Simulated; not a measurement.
# Ce2C4B4, r2SCAN: a self-consistent calculation at fixed positions

Program: an electronic-structure code (development build), plane waves with its own PAW datasets. The cell matches entry 1521691 of the Crystallography Open Database, at 0.964 times its volume per atom.

## Input

Lengths are in Å, energies in eV and positions fractional. Keys for the starting density, mixing and convergence are left out.

```yaml
crystal:
  lattice:
    - [5.32965058, 0.0, 0.0]
    - [0.0, 5.32965058, 0.0]
    - [0.0, 0.0, 3.79707231]
  atoms:
    - { symbol: Ce, position: [0.0, 0.0, 0.0], spin: 1.0 }
    - { symbol: Ce, position: [0.5, 0.5, 0.0], spin: -1.0 }
    - { symbol: C, position: [0.16, 0.66, 0.5], spin: 0.0 }
    - { symbol: C, position: [0.34, 0.16, 0.5], spin: 0.0 }
    - { symbol: C, position: [0.84, 0.34, 0.5], spin: 0.0 }
    - { symbol: C, position: [0.66, 0.84, 0.5], spin: 0.0 }
    - { symbol: B, position: [0.361, 0.861, 0.5], spin: 0.0 }
    - { symbol: B, position: [0.139, 0.361, 0.5], spin: 0.0 }
    - { symbol: B, position: [0.639, 0.139, 0.5], spin: 0.0 }
    - { symbol: B, position: [0.861, 0.639, 0.5], spin: 0.0 }
kpoints:
  mp_grid: { grid: [4, 4, 5], shift: [0.0, 0.0, 0.0] }
magnetization:
  spin_polarized: true
scf:
  occupations: { method: fermi_dirac }
hamiltonian:
  pseudopotentials: { kind: paw }
  xc: r2scan
basis:
  ecutwfc: 500
```

## Result

- Free energy: -14817.5052 eV per cell, -1481.7505 eV per atom (its zero depends on the PAW datasets)
- Energy extrapolated to zero smearing: -14817.4280 eV per cell
- Valence electrons: 52
- k-points at the start of the run: 42 (the crystal's symmetry wasn't imposed)
- Spin: collinear
- Total spin moment of the cell: about 0.0 μB

Electrons near each atom are the smooth valence density's integral over a sphere (radii in Å: Ce 1.40, C 1.06, B 1.15). The spheres may overlap, only waves up to 11 Å⁻¹ are summed, and the values aren't ionic charges. The spin moments are the program's own, from other spheres that don't overlap.

| Atom | Electrons | Spin moment, μB |
|---|---|---|
| Ce 1 | 9.43 | 0.80 |
| Ce 2 | 9.43 | -0.80 |
| C 3 | 4.36 | 0.00 |
| C 4 | 4.36 | 0.00 |
| C 5 | 4.36 | 0.00 |
| C 6 | 4.36 | 0.00 |
| B 7 | 3.87 | 0.00 |
| B 8 | 3.87 | 0.00 |
| B 9 | 3.87 | 0.00 |
| B 10 | 3.87 | 0.00 |

Long-wave Fourier components of the smooth valence density, as its integral over the cell times exp(-iG·r), in electrons:

| h k l | d, Å | Re | Im |
|---|---|---|---|
| 0 0 1 | 3.797 | -6.40 | 0.00 |
| 1 1 0 | 3.769 | 6.32 | 0.00 |
| 1 -1 0 | 3.769 | 6.32 | 0.00 |
| 1 1 1 | 2.675 | 11.7 | 0.00 |
| 1 1 -1 | 2.675 | 11.7 | 0.00 |
| 1 -1 1 | 2.675 | 11.7 | 0.00 |
| 1 -1 -1 | 2.675 | 11.7 | 0.00 |
| 0 2 0 | 2.665 | 2.66 | 0.00 |
| 2 0 0 | 2.665 | 2.66 | 0.00 |
| 1 2 0 | 2.384 | -2.85 | 0.00 |
| 1 -2 0 | 2.384 | 2.85 | 0.00 |
| 2 1 0 | 2.384 | 2.85 | 0.00 |
| 2 -1 0 | 2.384 | -2.85 | 0.00 |
| 0 2 1 | 2.181 | 7.53 | 0.00 |

This state isn't known to be the ground state. An open f shell has many self-consistent states, and a run often ends in a higher one.
